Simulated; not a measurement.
# PrH4, r2SCAN50: a self-consistent calculation at fixed positions

Program: an electronic-structure code (development build), plane waves with its own PAW datasets. The system is an isolated atom, molecule or cluster in a periodic box.

## Input

Lengths are in Å, energies in eV and positions fractional. Keys for the starting density, mixing and convergence are left out.

```yaml
crystal:
  lattice:
    - [14.242154, 0.0, 0.0]
    - [0.0, 14.242154, 0.0]
    - [0.0, 0.0, 14.242154]
  atoms:
    - { symbol: Pr, position: [0.5, 0.5, 0.5], spin: 2 }
    - { symbol: H, position: [0.66055648, 0.5, 0.5] }
    - { symbol: H, position: [0.5, 0.66055648, 0.5] }
    - { symbol: H, position: [0.33944352, 0.5, 0.5] }
    - { symbol: H, position: [0.5, 0.33944352, 0.5] }
kpoints:
  mp_grid: { grid: [1, 1, 1], shift: [0, 0, 0] }
magnetization:
  spin_polarized: true
scf:
  occupations: { method: cold, width: 0.1793 }
hamiltonian:
  pseudopotentials: { kind: paw }
  xc: r2scan50
basis:
  ecutwfc: 500
```

## Result

- Free energy: -7005.2944 eV per cell, -1401.0589 eV per atom (its zero depends on the PAW datasets)
- Energy extrapolated to zero smearing: -7005.2944 eV per cell
- Valence electrons: 17
- k-points at the start of the run: 1
- Spin: collinear
- Total spin moment of the cell: about 1.0 μB

Electrons near each atom are the smooth valence density's integral over a sphere (radii in Å: Pr 1.40, H 0.66). The spheres may overlap, only waves up to 11 Å⁻¹ are summed, and the values aren't ionic charges. The spin moments are the program's own, from other spheres that don't overlap.

| Atom | Electrons | Spin moment, μB |
|---|---|---|
| Pr 1 | 10.16 | 1.92 |
| H 2 | 0.62 | -0.01 |
| H 3 | 0.54 | -0.44 |
| H 4 | 0.62 | -0.01 |
| H 5 | 0.54 | -0.44 |

Long-wave Fourier components of the smooth valence density, as its integral over the cell times exp(-iG·r), in electrons:

| h k l | d, Å | Re | Im |
|---|---|---|---|
| 0 0 1 | 14.242 | -16.5 | 0.00 |
| 0 1 0 | 14.242 | -15.4 | 0.00 |
| 1 0 0 | 14.242 | -15.0 | 0.00 |
| 0 1 1 | 10.071 | 14.9 | 0.00 |
| 0 1 -1 | 10.071 | 14.9 | 0.00 |
| 1 0 1 | 10.071 | 14.6 | 0.00 |
| 1 0 -1 | 10.071 | 14.6 | 0.00 |
| 1 1 0 | 10.071 | 13.5 | 0.00 |
| 1 -1 0 | 10.071 | 13.5 | 0.00 |
| 1 1 1 | 8.223 | -13.1 | 0.00 |
| 1 1 -1 | 8.223 | -13.1 | 0.00 |
| 1 -1 1 | 8.223 | -13.1 | 0.00 |
| 1 -1 -1 | 8.223 | -13.1 | 0.00 |
| 0 0 2 | 7.121 | 15.1 | 0.00 |

A later search on this cell and these settings reached a lower state, so the state above isn't the ground state.
